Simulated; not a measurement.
# NiBr4, a composed functional: a self-consistent calculation at fixed positions

Program: an electronic-structure code (development build), plane waves with its own PAW datasets. The system is an isolated atom, molecule or cluster in a periodic box.

## Input

Lengths are in Å, energies in eV and positions fractional. Keys for the starting density, mixing and convergence are left out.

```yaml
crystal:
  lattice:
    - [11.704401, 0.0, 0.0]
    - [0.0, 11.771114, 0.0]
    - [0.0, 0.0, 11.659752]
  atoms:
    - { symbol: Ni, position: [0.491593287, 0.500866772, 0.538703032], spin: 2 }
    - { symbol: Br, position: [0.652293308, 0.433544036, 0.650961824] }
    - { symbol: Br, position: [0.546054723, 0.528415883, 0.349038176] }
    - { symbol: Br, position: [0.419120082, 0.65426395, 0.618906338] }
    - { symbol: Br, position: [0.347706692, 0.34573605, 0.545253251] }
kpoints:
  mp_grid: { grid: [1, 1, 1], shift: [0.0, 0.0, 0.0] }
magnetization:
  spin_polarized: true
scf:
  occupations: { method: fermi_dirac }
hamiltonian:
  pseudopotentials: { kind: paw }
  xc:
    exchange: { pbe: { weight: 1.0, kappa: 1.206, mu: 0.1023 } }
    correlation: { pbe: { weight: 1.0, beta: 0.0708 } }
basis:
  ecutwfc: 420
```

## Result

- Free energy: -16659.3633 eV per cell, -3331.8727 eV per atom (its zero depends on the PAW datasets)
- Energy extrapolated to zero smearing: -16659.2452 eV per cell
- Valence electrons: 46
- k-points at the start of the run: 1
- Spin: collinear
- Total spin moment of the cell: about 3.8 μB

Electrons near each atom are the smooth valence density's integral over a sphere (radii in Å: Ni 1.38, Br 1.40). The spheres may overlap, only waves up to 11 Å⁻¹ are summed, and the values aren't ionic charges. The spin moments are the program's own, from other spheres that don't overlap.

| Atom | Electrons | Spin moment, μB |
|---|---|---|
| Ni 1 | 17.46 | 1.60 |
| Br 2 | 5.91 | 0.34 |
| Br 3 | 5.95 | 0.31 |
| Br 4 | 6.02 | 0.28 |
| Br 5 | 5.89 | 0.36 |

Long-wave Fourier components of the smooth valence density, as its integral over the cell times exp(-iG·r), in electrons:

| h k l | d, Å | Re | Im |
|---|---|---|---|
| 0 1 0 | 11.771 | -37.5 | -1.45 |
| 1 0 0 | 11.704 | -37.2 | -2.24 |
| 0 0 1 | 11.660 | -35.9 | 10.5 |
| 1 1 0 | 8.300 | 31.4 | -2.04 |
| 1 -1 0 | 8.300 | 31.3 | 0.30 |
| 0 1 1 | 8.284 | 30.4 | -5.25 |
| 0 1 -1 | 8.284 | 28.6 | 9.07 |
| 1 0 1 | 8.260 | 30.5 | -2.94 |
| 1 0 -1 | 8.260 | 28.6 | 10.8 |
| 1 1 1 | 6.762 | -23.8 | 5.98 |
| 1 1 -1 | 6.762 | -24.4 | -7.70 |
| 1 -1 1 | 6.762 | -26.3 | 0.89 |
| 1 -1 -1 | 6.762 | -26.3 | -3.71 |
| 0 2 0 | 5.886 | 21.3 | 2.00 |

This state isn't known to be the ground state.
